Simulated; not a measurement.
# Lu2Be2B2O6S, a composed functional: a self-consistent calculation at fixed positions

Program: an electronic-structure code (development build), plane waves with its own PAW datasets. The cell is a crystal's, with a point defect. It was generated, and needn't be a real material.

## Input

Lengths are in Å, energies in eV and positions fractional. Keys for the starting density, mixing and convergence are left out.

```yaml
crystal:
  lattice:
    - [5.422867, -0.011732, 0.009774]
    - [2.651088, 4.751642, -0.009694]
    - [2.141579, 1.707521, 6.280433]
  atoms:
    - { symbol: Lu, position: [0.724361, 0.160962, 0.157428] }
    - { symbol: Lu, position: [0.253328, 0.83025, 0.839349] }
    - { symbol: Be, position: [0.371458, 0.736488, 0.348765] }
    - { symbol: Be, position: [0.653144, 0.282592, 0.660904] }
    - { symbol: B, position: [0.077668, 0.391186, 0.30258] }
    - { symbol: B, position: [0.950981, 0.63598, 0.718311] }
    - { symbol: O, position: [0.105734, 0.695245, 0.198797] }
    - { symbol: O, position: [0.888788, 0.271906, 0.789513] }
    - { symbol: O, position: [0.344057, 0.100264, 0.262684] }
    - { symbol: O, position: [0.664662, 0.879345, 0.720973] }
    - { symbol: O, position: [0.241833, 0.571938, 0.67161] }
    - { symbol: O, position: [0.732388, 0.429618, 0.341673] }
    - { symbol: S, position: [0.103726, 0.524486, 0.502508] }
kpoints:
  mp_grid: { grid: [4, 4, 3], shift: [0.5, 0.5, 0.5] }
magnetization:
  spin_polarized: false
scf:
  occupations: { method: gaussian, width: 0.01 }
  lower_state_search: "off"
hamiltonian:
  pseudopotentials: { kind: paw }
  xc: { exchange: rpw86, correlation: vwn5 }
basis:
  ecutwfc: 420
```

## Result

- Free energy: -34712.8567 eV per cell, -2670.2197 eV per atom (its zero depends on the PAW datasets)
- Energy extrapolated to zero smearing: -34712.8567 eV per cell
- Valence electrons: 102
- k-points at the start of the run: 24
- Spin: not polarised

Electrons near each atom are the smooth valence density's integral over a sphere (radii in Å: Lu 1.40, Be 1.31, B 1.15, O 0.95, S 1.32). The spheres may overlap, only waves up to 11 Å⁻¹ are summed, and the values aren't ionic charges.

| Atom | Electrons |
|---|---|
| Lu 1 | 22.96 |
| Lu 2 | 23.06 |
| Be 3 | 2.31 |
| Be 4 | 2.00 |
| B 5 | 3.49 |
| B 6 | 4.60 |
| O 7 | 5.84 |
| O 8 | 5.74 |
| O 9 | 5.80 |
| O 10 | 5.79 |
| O 11 | 6.09 |
| O 12 | 5.72 |
| S 13 | 6.94 |

Long-wave Fourier components of the smooth valence density, as its integral over the cell times exp(-iG·r), in electrons:

| h k l | d, Å | Re | Im |
|---|---|---|---|
| 0 0 1 | 6.282 | 12.4 | 0.80 |
| 1 0 0 | 4.676 | 4.33 | -2.72 |
| 0 1 0 | 4.593 | 9.50 | 1.86 |
| 1 1 1 | 4.466 | 36.6 | 2.44 |
| 1 1 0 | 4.298 | 27.2 | 7.10 |
| 0 1 1 | 4.276 | -12.1 | -0.80 |
| 1 0 1 | 4.090 | 22.4 | 5.42 |
| 1 0 -1 | 3.484 | -25.2 | -1.94 |
| 0 1 -1 | 3.319 | 44.3 | -0.11 |
| 1 1 2 | 3.214 | 23.1 | 4.01 |
| 0 0 2 | 3.141 | -35.1 | -0.89 |
| 1 1 -1 | 3.032 | 3.67 | -2.26 |
| 0 1 2 | 2.979 | -26.8 | -2.08 |
| 1 0 2 | 2.834 | 22.9 | 1.06 |

This state isn't known to be the ground state.
